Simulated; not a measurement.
# Li4Se2, PBE with spin-orbit coupling: a self-consistent calculation at fixed positions

Program: an electronic-structure code (development build), plane waves with its own PAW datasets. The cell is a known structure type with other elements put in, at an estimated volume, with no exact symmetry. It was generated, and needn't be a real material.

## Input

Lengths are in Å, energies in eV and positions fractional. Keys for the starting density, mixing and convergence are left out.

```yaml
crystal:
  lattice:
    - [-5.76848754, 2.93688102, 2.85627338]
    - [2.88649704, 0.01432662, 2.84645331]
    - [2.85495415, 2.83243128, 0.0458705]
  atoms:
    - { symbol: Li, position: [0.131509, 0.332353, 0.437087] }
    - { symbol: Li, position: [0.639291, 0.956548, 0.870403] }
    - { symbol: Li, position: [0.374455, 0.089858, 0.156137] }
    - { symbol: Li, position: [0.85053, 0.572376, 0.698999] }
    - { symbol: Se, position: [0.013726, 0.031837, 0.97578] }
    - { symbol: Se, position: [0.495234, 0.427792, 0.559768] }
kpoints:
  mp_grid: { grid: [3, 5, 5], shift: [0.5, 0.5, 0.5] }
magnetization:
  noncollinear: true
  spin_orbit: true
scf:
  occupations: { method: fermi_dirac }
hamiltonian:
  pseudopotentials: { kind: paw_fr }
  xc: pbe
basis:
  ecutwfc: 420
```

## Result

- Free energy: -11763.5557 eV per cell, -1960.5926 eV per atom (its zero depends on the PAW datasets)
- Energy extrapolated to zero smearing: -11763.5557 eV per cell
- Valence electrons: 44
- k-points at the start of the run: 38
- Spin: spinor wavefunctions, with every site's spin moment under 0.01 μB

Electrons near each atom are the smooth valence density's integral over a sphere (radii in Å: Li 1.40, Se 1.40). The spheres may overlap, only waves up to 11 Å⁻¹ are summed, and the values aren't ionic charges.

| Atom | Electrons |
|---|---|
| Li 1 | 3.23 |
| Li 2 | 3.29 |
| Li 3 | 3.10 |
| Li 4 | 3.03 |
| Se 5 | 15.25 |
| Se 6 | 15.29 |

Long-wave Fourier components of the smooth valence density, as its integral over the cell times exp(-iG·r), in electrons:

| h k l | d, Å | Re | Im |
|---|---|---|---|
| 1 0 0 | 6.674 | -0.23 | -1.39 |
| 1 -1 -1 | 3.462 | -0.90 | -0.04 |
| 0 1 0 | 3.414 | 1.79 | -9.03 |
| 0 0 1 | 3.402 | 0.69 | 7.13 |
| 2 0 0 | 3.337 | 22.2 | -1.38 |
| 0 1 1 | 3.317 | 24.3 | 0.15 |
| 1 -1 0 | 3.293 | 21.2 | -3.69 |
| 1 0 -1 | 3.245 | 22.9 | 2.08 |
| 2 -1 -1 | 2.877 | 14.2 | -2.91 |
| 1 0 1 | 2.854 | 13.6 | -1.12 |
| 1 1 0 | 2.837 | 12.8 | 1.31 |
| 1 1 1 | 2.641 | -0.37 | -1.74 |
| 2 -1 0 | 2.640 | 1.89 | 3.55 |
| 2 0 -1 | 2.596 | 0.00 | -5.77 |

This state isn't known to be the ground state.
